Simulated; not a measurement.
# Sr2CrTaO6, r2SCAN: a self-consistent calculation at fixed positions

Program: an electronic-structure code (development build), plane waves with its own PAW datasets. The cell is a known structure type with other elements put in, at an estimated volume. It was generated, and needn't be a real material.

## Input

Lengths are in Å, energies in eV and positions fractional. Keys for the starting density, mixing and convergence are left out.

```yaml
crystal:
  lattice:
    - [0.0, 3.952965, 3.952965]
    - [3.952965, 0.0, 3.952965]
    - [3.952965, 3.952965, 0.0]
  atoms:
    - { symbol: Sr, position: [0.25, 0.25, 0.25] }
    - { symbol: Sr, position: [0.75, 0.75, 0.75] }
    - { symbol: Cr, position: [0.5, 0.5, 0.5] }
    - { symbol: Ta, position: [0.0, 0.0, 0.0] }
    - { symbol: O, position: [0.763, 0.237, 0.237] }
    - { symbol: O, position: [0.237, 0.763, 0.237] }
    - { symbol: O, position: [0.237, 0.763, 0.763] }
    - { symbol: O, position: [0.763, 0.237, 0.763] }
    - { symbol: O, position: [0.237, 0.237, 0.763] }
    - { symbol: O, position: [0.763, 0.763, 0.237] }
kpoints:
  mp_grid: { grid: [4, 4, 4], shift: [0.0, 0.0, 0.0] }
magnetization:
  spin_polarized: false
scf:
  occupations: { method: methfessel_paxton, width: 0.0229 }
  lower_state_search: "off"
hamiltonian:
  pseudopotentials: { kind: paw }
  xc: r2scan
basis:
  ecutwfc: 500
```

## Result

- Free energy: -23860.5961 eV per cell, -2386.0596 eV per atom (its zero depends on the PAW datasets)
- Energy extrapolated to zero smearing: -23860.5957 eV per cell
- Valence electrons: 83
- k-points at the start of the run: 8
- Spin: not polarised

Electrons near each atom are the smooth valence density's integral over a sphere (radii in Å: Sr 1.40, Cr 1.40, Ta 1.40, O 0.95). The spheres may overlap, only waves up to 11 Å⁻¹ are summed, and the values aren't ionic charges.

| Atom | Electrons |
|---|---|
| Sr 1 | 8.02 |
| Sr 2 | 8.02 |
| Cr 3 | 13.50 |
| Ta 4 | 13.09 |
| O 5 | 5.82 |
| O 6 | 5.82 |
| O 7 | 5.82 |
| O 8 | 5.82 |
| O 9 | 5.82 |
| O 10 | 5.82 |

Long-wave Fourier components of the smooth valence density, as its integral over the cell times exp(-iG·r), in electrons:

| h k l | d, Å | Re | Im |
|---|---|---|---|
| 0 0 1 | 4.564 | 0.48 | 0.00 |
| 0 1 0 | 4.564 | 0.48 | 0.00 |
| 1 0 0 | 4.564 | 0.48 | 0.00 |
| 1 1 1 | 4.564 | 0.48 | 0.00 |
| 0 1 1 | 3.953 | 17.4 | 0.00 |
| 1 0 1 | 3.953 | 17.4 | 0.00 |
| 1 1 0 | 3.953 | 17.4 | 0.00 |
| 1 2 1 | 2.795 | 14.8 | 0.00 |
| 2 1 1 | 2.795 | 14.8 | 0.00 |
| 0 1 -1 | 2.795 | 14.8 | 0.00 |
| 1 0 -1 | 2.795 | 14.8 | 0.00 |
| 1 1 2 | 2.795 | 14.8 | 0.00 |
| 1 -1 0 | 2.795 | 14.8 | 0.00 |
| 0 1 2 | 2.384 | -3.62 | 0.00 |

This state isn't known to be the ground state.
